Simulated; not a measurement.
# O8V2In2, r2SCAN: a self-consistent calculation at fixed positions

Program: an electronic-structure code (development build), plane waves with its own PAW datasets. The cell is a slab in vacuum. It was generated, and needn't be a real material.

## Input

Lengths are in Å, energies in eV and positions fractional. Keys for the starting density, mixing and convergence are left out.

```yaml
crystal:
  lattice:
    - [5.189139, 0.0, 0.0]
    - [-1.924655, -4.827938, 0.0]
    - [0.0, 0.0, 22.31639693]
  atoms:
    - { symbol: O, position: [0.253105, 0.753763, 0.40853612] }
    - { symbol: O, position: [0.757825, 0.258058, 0.55702536] }
    - { symbol: O, position: [0.750115, 0.25014, 0.38088586] }
    - { symbol: O, position: [0.245274, 0.74581, 0.53197376] }
    - { symbol: V, position: [0.372507, 0.639483, 0.46965487] }
    - { symbol: V, position: [0.630261, 0.360924, 0.61843704] }
    - { symbol: O, position: [0.742593, 0.783551, 0.46944195] }
    - { symbol: O, position: [0.269914, 0.225926, 0.61903281] }
    - { symbol: O, position: [0.780494, 0.734781, 0.61911414] }
    - { symbol: O, position: [0.215759, 0.259819, 0.46925879] }
    - { symbol: In, position: [0.000865, 0.002687, 0.39430301] }
    - { symbol: In, position: [0.995863, 0.995183, 0.54485663] }
kpoints:
  mp_grid: { grid: [4, 4, 1], shift: [0.0, 0.0, 0.0] }
magnetization:
  spin_polarized: false
scf:
  occupations: { method: fermi_dirac }
  lower_state_search: "off"
hamiltonian:
  pseudopotentials: { kind: paw }
  xc: r2scan
efield:
  axis: 3
  dipole_correction: true
basis:
  ecutwfc: 500
```

## Result

- Free energy: -21605.1155 eV per cell, -1800.4263 eV per atom (its zero depends on the PAW datasets)
- Energy extrapolated to zero smearing: -21605.0058 eV per cell
- Valence electrons: 100
- k-points at the start of the run: 10
- Spin: not polarised

Electrons near each atom are the smooth valence density's integral over a sphere (radii in Å: O 0.95, V 1.40, In 1.40). The spheres may overlap, only waves up to 11 Å⁻¹ are summed, and the values aren't ionic charges.

| Atom | Electrons |
|---|---|
| O 1 | 5.69 |
| O 2 | 5.69 |
| O 3 | 5.36 |
| O 4 | 5.70 |
| V 5 | 14.17 |
| V 6 | 13.56 |
| O 7 | 5.75 |
| O 8 | 5.66 |
| O 9 | 5.63 |
| O 10 | 5.72 |
| In 11 | 11.32 |
| In 12 | 11.45 |

Long-wave Fourier components of the smooth valence density, as its integral over the cell times exp(-iG·r), in electrons:

| h k l | d, Å | Re | Im |
|---|---|---|---|
| 0 0 1 | 22.316 | -85.8 | 3.70 |
| 0 0 2 | 11.158 | 50.5 | -4.60 |
| 0 0 3 | 7.439 | -11.1 | 1.90 |
| 0 0 4 | 5.579 | -15.4 | 2.65 |
| 0 1 0 | 4.828 | 7.42 | 0.11 |
| 1 0 0 | 4.820 | 7.22 | 0.37 |
| 0 1 1 | 4.719 | -0.25 | -9.45 |
| 0 1 -1 | 4.719 | -13.0 | 3.78 |
| 1 0 1 | 4.712 | -12.9 | -4.14 |
| 1 0 -1 | 4.712 | -0.17 | 8.64 |
| 0 0 5 | 4.463 | 21.2 | -6.05 |
| 0 1 2 | 4.431 | -6.40 | 17.7 |
| 0 1 -2 | 4.431 | 15.1 | 0.68 |
| 1 0 2 | 4.425 | 15.2 | -0.35 |

This state isn't known to be the ground state.
